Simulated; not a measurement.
# Si2Mn2, HSE06: a self-consistent calculation at fixed positions

Program: an electronic-structure code (development build), plane waves with its own PAW datasets. The cell is a known structure type with other elements put in, then strained and with its atoms displaced. It was generated, and needn't be a real material.

## Input

Lengths are in Å, energies in eV and positions fractional. Keys for the starting density, mixing and convergence are left out.

```yaml
crystal:
  lattice:
    - [4.625828, 0.015123, 0.010341]
    - [0.01829, 5.612642, 0.024566]
    - [0.038883, 0.021446, 4.849889]
  atoms:
    - { symbol: Si, position: [0.003432, 0.197399, 0.252606] }
    - { symbol: Si, position: [0.99869, 0.813618, 0.751195] }
    - { symbol: Mn, position: [0.503346, 0.688194, 0.251331], spin: 4.5 }
    - { symbol: Mn, position: [0.485382, 0.321575, 0.760639], spin: 4.5 }
kpoints:
  mp_grid: { grid: [2, 2, 2], shift: [0, 0, 0] }
magnetization:
  spin_polarized: true
scf:
  occupations: { method: fermi_dirac }
  lower_state_search: full
hamiltonian:
  pseudopotentials: { kind: paw }
  xc: hse06
basis:
  ecutwfc: 420
```

## Result

The hybrid ran on the mesh above. Its free energy and density were then corrected to a 4×3×4 mesh, by adding the change that a PBE run showed between the two meshes.

- Free energy: -9063.3267 eV per cell, -2265.8317 eV per atom (its zero depends on the PAW datasets)
- Valence electrons: 38
- k-points at the start of the run: 8
- Spin: collinear
- Total spin moment of the cell: about 0.0 μB

Electrons near each atom are the smooth valence density's integral over a sphere (radii in Å: Si 1.40, Mn 1.40). The spheres may overlap, only waves up to 11 Å⁻¹ are summed, and the values aren't ionic charges. The spin moments are the program's own, from other spheres that don't overlap.

| Atom | Electrons | Spin moment, μB |
|---|---|---|
| Si 1 | 2.63 | -0.01 |
| Si 2 | 2.63 | 0.00 |
| Mn 3 | 13.46 | -4.85 |
| Mn 4 | 13.47 | 4.85 |

Long-wave Fourier components of the smooth valence density, as its integral over the cell times exp(-iG·r), in electrons:

| h k l | d, Å | Re | Im |
|---|---|---|---|
| 0 1 0 | 5.612 | -8.69 | 0.26 |
| 0 0 1 | 4.850 | 0.72 | -0.03 |
| 1 0 0 | 4.625 | -20.1 | -0.91 |
| 0 1 1 | 3.686 | 17.3 | -1.26 |
| 0 1 -1 | 3.654 | -17.9 | -0.21 |
| 1 1 0 | 3.581 | 9.01 | 0.00 |
| 1 -1 0 | 3.558 | 11.3 | 0.71 |
| 1 0 1 | 3.364 | 0.54 | 0.00 |
| 1 0 -1 | 3.330 | -1.82 | -0.14 |
| 1 1 1 | 2.899 | -20.0 | 0.69 |
| 1 -1 1 | 2.872 | 19.4 | 0.54 |
| 1 -1 -1 | 2.866 | -18.7 | -1.86 |
| 1 1 -1 | 2.862 | 20.2 | 0.76 |
| 0 2 0 | 2.806 | -14.2 | 0.88 |

This state isn't known to be the ground state.
